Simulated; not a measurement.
# C7SiH7F3, a composed functional: a self-consistent calculation at fixed positions

Program: an electronic-structure code (development build), plane waves with its own PAW datasets. The system is an isolated atom, molecule or cluster in a periodic box.

## Input

Lengths are in Å, energies in eV and positions fractional. Keys for the starting density, mixing and convergence are left out.

```yaml
crystal:
  lattice:
    - [13.067458, 0.0, 0.0]
    - [0.0, 10.491913, 0.0]
    - [0.0, 0.0, 13.869852]
  atoms:
    - { symbol: C, position: [0.460578162, 0.565328964, 0.382092835] }
    - { symbol: C, position: [0.551896742, 0.604980341, 0.339723095] }
    - { symbol: C, position: [0.642514404, 0.599475797, 0.392057629] }
    - { symbol: C, position: [0.642708275, 0.548918393, 0.485816711] }
    - { symbol: C, position: [0.551149794, 0.510228487, 0.527179515] }
    - { symbol: C, position: [0.45938229, 0.517755942, 0.476913119] }
    - { symbol: C, position: [0.359991957, 0.476610996, 0.521912738] }
    - { symbol: Si, position: [0.554580009, 0.447974841, 0.655117259] }
    - { symbol: H, position: [0.390008947, 0.571930868, 0.340741799] }
    - { symbol: H, position: [0.55107211, 0.645662677, 0.268040087] }
    - { symbol: H, position: [0.715501196, 0.628812961, 0.359660031] }
    - { symbol: H, position: [0.712809844, 0.541372666, 0.525807874] }
    - { symbol: F, position: [0.334068281, 0.553289521, 0.589597345] }
    - { symbol: H, position: [0.367337992, 0.380733183, 0.55191795] }
    - { symbol: F, position: [0.284498804, 0.471201636, 0.45427248] }
    - { symbol: H, position: [0.474941048, 0.354337323, 0.665679168] }
    - { symbol: H, position: [0.649077914, 0.387897716, 0.672478929] }
    - { symbol: F, position: [0.537549747, 0.568805287, 0.731959913] }
kpoints:
  mp_grid: { grid: [1, 1, 1], shift: [0.0, 0.0, 0.0] }
magnetization:
  spin_polarized: false
scf:
  occupations: { method: fermi_dirac }
  lower_state_search: "off"
hamiltonian:
  pseudopotentials: { kind: paw }
  xc: { exchange: r2scan, correlation: pbesol }
basis:
  ecutwfc: 500
```

## Result

- Free energy: -4955.7735 eV per cell, -275.3207 eV per atom (its zero depends on the PAW datasets)
- Energy extrapolated to zero smearing: -4955.7735 eV per cell
- Valence electrons: 60
- k-points at the start of the run: 1
- Spin: not polarised

Electrons near each atom are the smooth valence density's integral over a sphere (radii in Å: C 1.06, Si 1.40, H 0.66, F 0.96). The spheres may overlap, only waves up to 11 Å⁻¹ are summed, and the values aren't ionic charges.

| Atom | Electrons |
|---|---|
| C 1 | 4.69 |
| C 2 | 4.72 |
| C 3 | 4.68 |
| C 4 | 4.71 |
| C 5 | 4.66 |
| C 6 | 4.79 |
| C 7 | 5.60 |
| Si 8 | 4.84 |
| H 9 | 0.88 |
| H 10 | 0.89 |
| H 11 | 0.87 |
| H 12 | 0.90 |
| F 13 | 6.98 |
| H 14 | 0.91 |
| F 15 | 6.89 |
| H 16 | 0.78 |
| H 17 | 0.79 |
| F 18 | 6.79 |

Long-wave Fourier components of the smooth valence density, as its integral over the cell times exp(-iG·r), in electrons:

| h k l | d, Å | Re | Im |
|---|---|---|---|
| 0 0 1 | 13.870 | -42.9 | 3.33 |
| 1 0 0 | 13.068 | -41.7 | -4.79 |
| 0 1 0 | 10.492 | -52.5 | 10.3 |
| 1 0 1 | 9.511 | 28.7 | 3.27 |
| 1 0 -1 | 9.511 | 26.1 | 11.1 |
| 0 1 1 | 8.367 | 42.0 | -9.03 |
| 0 1 -1 | 8.367 | 34.4 | -1.82 |
| 1 1 0 | 8.181 | 32.3 | -2.58 |
| 1 -1 0 | 8.181 | 39.9 | 14.1 |
| 1 1 1 | 7.047 | -25.1 | 3.64 |
| 1 1 -1 | 7.047 | -17.8 | -10.3 |
| 1 -1 1 | 7.047 | -24.5 | -10.6 |
| 1 -1 -1 | 7.047 | -29.5 | -12.5 |
| 0 0 2 | 6.935 | 13.3 | 2.78 |

This state isn't known to be the ground state.
